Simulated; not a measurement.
# B2IrBi2, r2SCAN: a self-consistent calculation at fixed positions

Program: an electronic-structure code (development build), plane waves with its own PAW datasets. The cell is a known structure type with other elements put in, then strained and with its atoms displaced. It was generated, and needn't be a real material.

## Input

Lengths are in Å, energies in eV and positions fractional. Keys for the starting density, mixing and convergence are left out.

```yaml
crystal:
  lattice:
    - [0.011158, 3.688152, -0.047811]
    - [3.73039, 0.011158, -0.023257]
    - [1.912478, 1.935389, -6.690533]
  atoms:
    - { symbol: B, position: [0.203856, 0.178187, 0.675004] }
    - { symbol: B, position: [0.812535, 0.872443, 0.337263] }
    - { symbol: Ir, position: [0.034563, 0.002204, 0.99246] }
    - { symbol: Bi, position: [0.359157, 0.342879, 0.298489] }
    - { symbol: Bi, position: [0.643843, 0.676814, 0.723326] }
kpoints:
  mp_grid: { grid: [5, 5, 3], shift: [0.5, 0.5, 0.0] }
magnetization:
  spin_polarized: false
scf:
  occupations: { method: fermi_dirac }
  lower_state_search: "off"
hamiltonian:
  pseudopotentials: { kind: paw }
  xc: r2scan
basis:
  ecutwfc: 500
```

## Result

- Free energy: -37077.8813 eV per cell, -7415.5763 eV per atom (its zero depends on the PAW datasets)
- Energy extrapolated to zero smearing: -37077.8149 eV per cell
- Valence electrons: 53
- k-points at the start of the run: 38
- Spin: not polarised

Electrons near each atom are the smooth valence density's integral over a sphere (radii in Å: B 1.15, Ir 1.40, Bi 1.40). The spheres may overlap, only waves up to 11 Å⁻¹ are summed, and the values aren't ionic charges.

| Atom | Electrons |
|---|---|
| B 1 | 2.69 |
| B 2 | 2.56 |
| Ir 3 | 15.89 |
| Bi 4 | 12.82 |
| Bi 5 | 12.81 |

Long-wave Fourier components of the smooth valence density, as its integral over the cell times exp(-iG·r), in electrons:

| h k l | d, Å | Re | Im |
|---|---|---|---|
| 0 0 1 | 6.653 | 6.67 | 1.21 |
| 0 1 1 | 3.603 | -0.34 | 1.87 |
| 0 1 0 | 3.580 | 4.30 | 0.08 |
| 1 0 1 | 3.577 | 2.35 | -1.26 |
| 1 0 0 | 3.530 | 0.84 | -2.44 |
| 0 0 2 | 3.326 | -6.01 | 3.35 |
| 0 1 2 | 2.872 | 19.5 | -1.09 |
| 1 0 2 | 2.872 | 20.6 | -2.84 |
| 0 1 -1 | 2.837 | 21.2 | -0.21 |
| 1 0 -1 | 2.800 | 19.8 | -1.68 |
| 1 1 1 | 2.630 | 23.7 | -3.97 |
| 1 -1 0 | 2.615 | 23.5 | -0.80 |
| 1 1 2 | 2.469 | 5.94 | -0.57 |
| 1 -1 1 | 2.442 | 2.68 | -1.12 |

This state isn't known to be the ground state.
